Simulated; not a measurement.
# Bi2K2S4, r2SCAN: a self-consistent calculation at fixed positions

Program: an electronic-structure code (development build), plane waves with its own PAW datasets. The cell is strained, with displaced atoms. It was generated, and needn't be a real material.

## Input

Lengths are in Å, energies in eV and positions fractional. Keys for the starting density, mixing and convergence are left out.

```yaml
crystal:
  lattice:
    - [6.074762, 3.559919, 0.017686]
    - [-1.976537, 3.476117, 0.00439]
    - [2.036777, 1.202525, 7.329848]
  atoms:
    - { symbol: Bi, position: [0.984902, 0.994566, 0.003098] }
    - { symbol: Bi, position: [0.512533, 0.479895, 0.005651] }
    - { symbol: K, position: [0.997057, 0.488831, 0.505638] }
    - { symbol: K, position: [0.53875, 0.980176, 0.487401] }
    - { symbol: S, position: [0.249853, 0.009585, 0.200356] }
    - { symbol: S, position: [0.781543, 0.47641, 0.232567] }
    - { symbol: S, position: [0.236322, 0.480717, 0.78263] }
    - { symbol: S, position: [0.760388, 0.999658, 0.777717] }
kpoints:
  mp_grid: { grid: [3, 5, 3], shift: [0.0, 0.0, 0.5] }
magnetization:
  spin_polarized: false
scf:
  occupations: { method: methfessel_paxton, width: 0.0179 }
  lower_state_search: "off"
hamiltonian:
  pseudopotentials: { kind: paw }
  xc: r2scan
basis:
  ecutwfc: 500
```

## Result

- Free energy: -31537.1736 eV per cell, -3942.1467 eV per atom (its zero depends on the PAW datasets)
- Energy extrapolated to zero smearing: -31537.1736 eV per cell
- Valence electrons: 72
- k-points at the start of the run: 23
- Spin: not polarised

Electrons near each atom are the smooth valence density's integral over a sphere (radii in Å: Bi 1.40, K 1.40, S 1.32). The spheres may overlap, only waves up to 11 Å⁻¹ are summed, and the values aren't ionic charges.

| Atom | Electrons |
|---|---|
| Bi 1 | 12.67 |
| Bi 2 | 12.58 |
| K 3 | 7.89 |
| K 4 | 7.88 |
| S 5 | 5.31 |
| S 6 | 5.36 |
| S 7 | 5.26 |
| S 8 | 5.35 |

Long-wave Fourier components of the smooth valence density, as the integral over the cell of the density times exp(-iG·r), in electrons:

| h k l | d, Å | Re | Im |
|---|---|---|---|
| 0 0 1 | 7.324 | 14.6 | -0.93 |
| 1 0 0 | 6.695 | 2.05 | 4.05 |
| 1 0 1 | 5.941 | 0.31 | -0.17 |
| 1 0 -1 | 4.320 | -0.26 | -1.52 |
| 0 1 0 | 3.998 | 0.09 | -1.85 |
| 1 0 2 | 3.736 | -2.24 | 1.55 |
| 0 0 2 | 3.662 | 17.4 | -0.72 |
| 0 1 1 | 3.513 | 0.44 | -1.61 |
| 0 1 -1 | 3.506 | 0.97 | -0.98 |
| 2 0 1 | 3.478 | 5.55 | 1.91 |
| 1 1 0 | 3.451 | 5.67 | 1.64 |
| 1 -1 0 | 3.415 | 6.05 | 1.22 |
| 2 0 0 | 3.347 | 15.2 | -1.03 |
| 1 1 1 | 3.336 | 15.9 | 0.89 |

This state isn't known to be the ground state.
